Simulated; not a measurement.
# GaLiS4Zn, r2SCAN: a self-consistent calculation at fixed positions

Program: an electronic-structure code (development build), plane waves with its own PAW datasets. The cell is a known structure type with other elements put in, at an estimated volume. It was generated, and needn't be a real material.

## Input

Lengths are in Å, energies in eV and positions fractional. Keys for the starting density, mixing and convergence are left out.

```yaml
crystal:
  lattice:
    - [0.0, 5.703451, 0.0]
    - [5.703451, 0.0, 0.0]
    - [2.851726, 2.851726, -4.430164]
  atoms:
    - { symbol: Ga, position: [0.75, 0.25, 0.5] }
    - { symbol: Li, position: [0.5, 0.5, 0.0] }
    - { symbol: S, position: [0.412, 0.9223, 0.7304] }
    - { symbol: S, position: [0.0777, 0.1424, 0.2696] }
    - { symbol: S, position: [0.8576, 0.3473, 0.7304] }
    - { symbol: S, position: [0.6527, 0.588, 0.2696] }
    - { symbol: Zn, position: [0.0, 0.0, 0.0] }
kpoints:
  mp_grid: { grid: [4, 4, 4], shift: [0.0, 0.0, 0.0] }
magnetization:
  spin_polarized: false
scf:
  occupations: { method: gaussian, width: 0.1587 }
  lower_state_search: "off"
hamiltonian:
  pseudopotentials: { kind: paw }
  xc: r2scan
basis:
  ecutwfc: 500
```

## Result

- Free energy: -10946.3637 eV per cell, -1563.7662 eV per atom (its zero depends on the PAW datasets)
- Energy extrapolated to zero smearing: -10946.3175 eV per cell
- Valence electrons: 52
- k-points at the start of the run: 14
- Spin: not polarised

Electrons near each atom are the smooth valence density's integral over a sphere (radii in Å: Ga 1.40, Li 1.40, S 1.32, Zn 1.40). The spheres may overlap, only waves up to 11 Å⁻¹ are summed, and the values aren't ionic charges.

| Atom | Electrons |
|---|---|
| Ga 1 | 13.64 |
| Li 2 | 2.95 |
| S 3 | 5.48 |
| S 4 | 5.48 |
| S 5 | 5.48 |
| S 6 | 5.48 |
| Zn 7 | 11.50 |

Long-wave Fourier components of the smooth valence density, as its integral over the cell times exp(-iG·r), in electrons:

| h k l | d, Å | Re | Im |
|---|---|---|---|
| 0 1 0 | 4.796 | 8.17 | -13.5 |
| 0 1 1 | 4.796 | 8.17 | 13.5 |
| 1 0 0 | 4.796 | 8.17 | 13.5 |
| 1 0 1 | 4.796 | 8.17 | -13.5 |
| 0 0 1 | 4.430 | -0.59 | 0.00 |
| 1 1 1 | 4.033 | 0.74 | 0.00 |
| 1 -1 0 | 4.033 | 0.74 | 0.00 |
| 1 1 0 | 2.982 | 19.3 | -9.91 |
| 1 -1 1 | 2.982 | 19.3 | -9.91 |
| 1 -1 -1 | 2.982 | 19.3 | 9.91 |
| 1 1 2 | 2.982 | 19.3 | 9.91 |
| 0 2 1 | 2.852 | 10.1 | 0.00 |
| 2 0 1 | 2.852 | 10.1 | 0.00 |
| 0 1 -1 | 2.623 | 5.80 | 7.42 |

This state isn't known to be the ground state.
